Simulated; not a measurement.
# O8Ag2La2Ti2, PBE: a self-consistent calculation at fixed positions

Program: an electronic-structure code (development build), plane waves with its own PAW datasets. The cell is disordered. It was generated, and needn't be a real material.

## Input

Lengths are in Å, energies in eV and positions fractional. Keys for the starting density, mixing and convergence are left out.

```yaml
crystal:
  lattice:
    - [5.895023, 0.796954, 1.263171]
    - [0.205826, 6.961877, -0.509393]
    - [0.23801, -0.431977, 5.0661]
  atoms:
    - { symbol: O, position: [0.812039, 0.969593, 0.409368] }
    - { symbol: O, position: [0.523198, 0.794503, 0.195469] }
    - { symbol: O, position: [0.940884, 0.84672, 0.718554] }
    - { symbol: O, position: [0.075787, 0.969479, 0.483252] }
    - { symbol: Ag, position: [0.066129, 0.456876, 0.00157] }
    - { symbol: Ag, position: [0.104066, 0.822895, 0.050982] }
    - { symbol: La, position: [0.739652, 0.2075, 0.876241] }
    - { symbol: La, position: [0.280121, 0.574388, 0.455864] }
    - { symbol: Ti, position: [0.577451, 0.807172, 0.736855] }
    - { symbol: Ti, position: [0.263462, 0.145324, 0.187478] }
    - { symbol: O, position: [0.202683, 0.222357, 0.646024] }
    - { symbol: O, position: [0.547635, 0.242802, 0.414585] }
    - { symbol: O, position: [0.799771, 0.702924, 0.006213] }
    - { symbol: O, position: [0.852963, 0.517172, 0.706222] }
kpoints:
  mp_grid: { grid: [3, 3, 4], shift: [0.0, 0.5, 0.0] }
magnetization:
  spin_polarized: false
scf:
  occupations: { method: fermi_dirac }
  lower_state_search: "off"
hamiltonian:
  pseudopotentials: { kind: paw }
  xc: pbe
basis:
  ecutwfc: 420
```

## Result

- Free energy: -37205.0806 eV per cell, -2657.5058 eV per atom (its zero depends on the PAW datasets)
- Energy extrapolated to zero smearing: -37204.9112 eV per cell
- Valence electrons: 132
- k-points at the start of the run: 19
- Spin: not polarised

Electrons near each atom are the smooth valence density's integral over a sphere (radii in Å: O 0.95, Ag 1.40, La 1.40, Ti 1.40). The spheres may overlap, only waves up to 11 Å⁻¹ are summed, and the values aren't ionic charges.

| Atom | Electrons |
|---|---|
| O 1 | 5.46 |
| O 2 | 5.48 |
| O 3 | 5.58 |
| O 4 | 5.50 |
| Ag 5 | 18.38 |
| Ag 6 | 18.40 |
| La 7 | 8.20 |
| La 8 | 8.26 |
| Ti 9 | 10.65 |
| Ti 10 | 10.70 |
| O 11 | 5.49 |
| O 12 | 5.46 |
| O 13 | 5.50 |
| O 14 | 5.51 |

Long-wave Fourier components of the smooth valence density, as its integral over the cell times exp(-iG·r), in electrons:

| h k l | d, Å | Re | Im |
|---|---|---|---|
| 0 1 0 | 6.773 | 5.55 | 14.8 |
| 1 0 0 | 5.795 | 24.8 | -11.0 |
| 1 1 0 | 4.884 | -12.9 | 8.98 |
| 0 0 1 | 4.842 | 19.0 | 1.76 |
| 0 1 -1 | 4.370 | -6.43 | 17.1 |
| 1 0 1 | 4.335 | 2.42 | -1.17 |
| 1 -1 0 | 4.042 | 0.27 | -3.51 |
| 1 -1 1 | 3.712 | -24.8 | -9.42 |
| 0 1 1 | 3.614 | -13.3 | 3.24 |
| 1 1 1 | 3.593 | -7.56 | -8.84 |
| 0 2 0 | 3.387 | -11.2 | 13.9 |
| 1 0 -1 | 3.303 | 34.9 | -9.33 |
| 1 1 -1 | 3.303 | -16.1 | 3.39 |
| 1 2 0 | 3.200 | 18.6 | 10.8 |

This state isn't known to be the ground state.
